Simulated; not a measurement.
# As2Mg2Na2, ωPBEh: a self-consistent calculation at fixed positions

Program: an electronic-structure code (development build), plane waves with its own PAW datasets. The cell matches entry 8103917 of the Crystallography Open Database, at 1.006 times its volume per atom.

## Input

Lengths are in Å, energies in eV and positions fractional. Keys for the starting density, mixing and convergence are left out.

```yaml
crystal:
  lattice:
    - [4.425653, 0.0, 0.0]
    - [0.0, 4.425653, 0.0]
    - [0.0, 0.0, 7.143968]
  atoms:
    - { symbol: As, position: [0.25, 0.25, 0.21441] }
    - { symbol: As, position: [0.75, 0.75, 0.78559] }
    - { symbol: Mg, position: [0.75, 0.25, 0.0] }
    - { symbol: Mg, position: [0.25, 0.75, 0.0] }
    - { symbol: Na, position: [0.25, 0.25, 0.63048] }
    - { symbol: Na, position: [0.75, 0.75, 0.36952] }
kpoints:
  mp_grid: { grid: [2, 2, 2], shift: [0, 0, 0] }
magnetization:
  spin_polarized: false
scf:
  occupations: { method: fermi_dirac }
hamiltonian:
  pseudopotentials: { kind: paw }
  xc: wpbeh
basis:
  ecutwfc: 420
```

## Result

The hybrid ran on the mesh above. Its free energy and density were then corrected to a 4×4×3 mesh, by adding the change that a PBE run showed between the two meshes.

- Free energy: -16541.8791 eV per cell, -2756.9799 eV per atom (its zero depends on the PAW datasets)
- Valence electrons: 68
- k-points at the start of the run: 6
- Spin: not polarised

Electrons near each atom are the smooth valence density's integral over a sphere (radii in Å: As 1.40, Mg 1.40, Na 1.40). The spheres may overlap, only waves up to 11 Å⁻¹ are summed, and the values aren't ionic charges.

| Atom | Electrons |
|---|---|
| As 1 | 14.14 |
| As 2 | 14.14 |
| Mg 3 | 9.02 |
| Mg 4 | 9.02 |
| Na 5 | 8.20 |
| Na 6 | 8.20 |

Long-wave Fourier components of the smooth valence density, as its integral over the cell times exp(-iG·r), in electrons:

| h k l | d, Å | Re | Im |
|---|---|---|---|
| 0 0 1 | 7.144 | 13.2 | 0.00 |
| 0 1 1 | 3.762 | -12.1 | 0.00 |
| 0 1 -1 | 3.762 | 12.1 | 0.00 |
| 1 0 1 | 3.762 | -12.1 | 0.00 |
| 1 0 -1 | 3.762 | 12.1 | 0.00 |
| 0 0 2 | 3.572 | -6.09 | 0.00 |
| 1 1 0 | 3.129 | -19.9 | 0.00 |
| 1 -1 0 | 3.129 | 19.9 | 0.00 |
| 1 1 1 | 2.866 | 18.4 | 0.00 |
| 1 1 -1 | 2.866 | 18.4 | 0.00 |
| 1 -1 1 | 2.866 | -18.4 | 0.00 |
| 1 -1 -1 | 2.866 | -18.4 | 0.00 |
| 0 1 2 | 2.780 | -21.2 | 0.00 |
| 0 1 -2 | 2.780 | 21.2 | 0.00 |

This state isn't known to be the ground state.
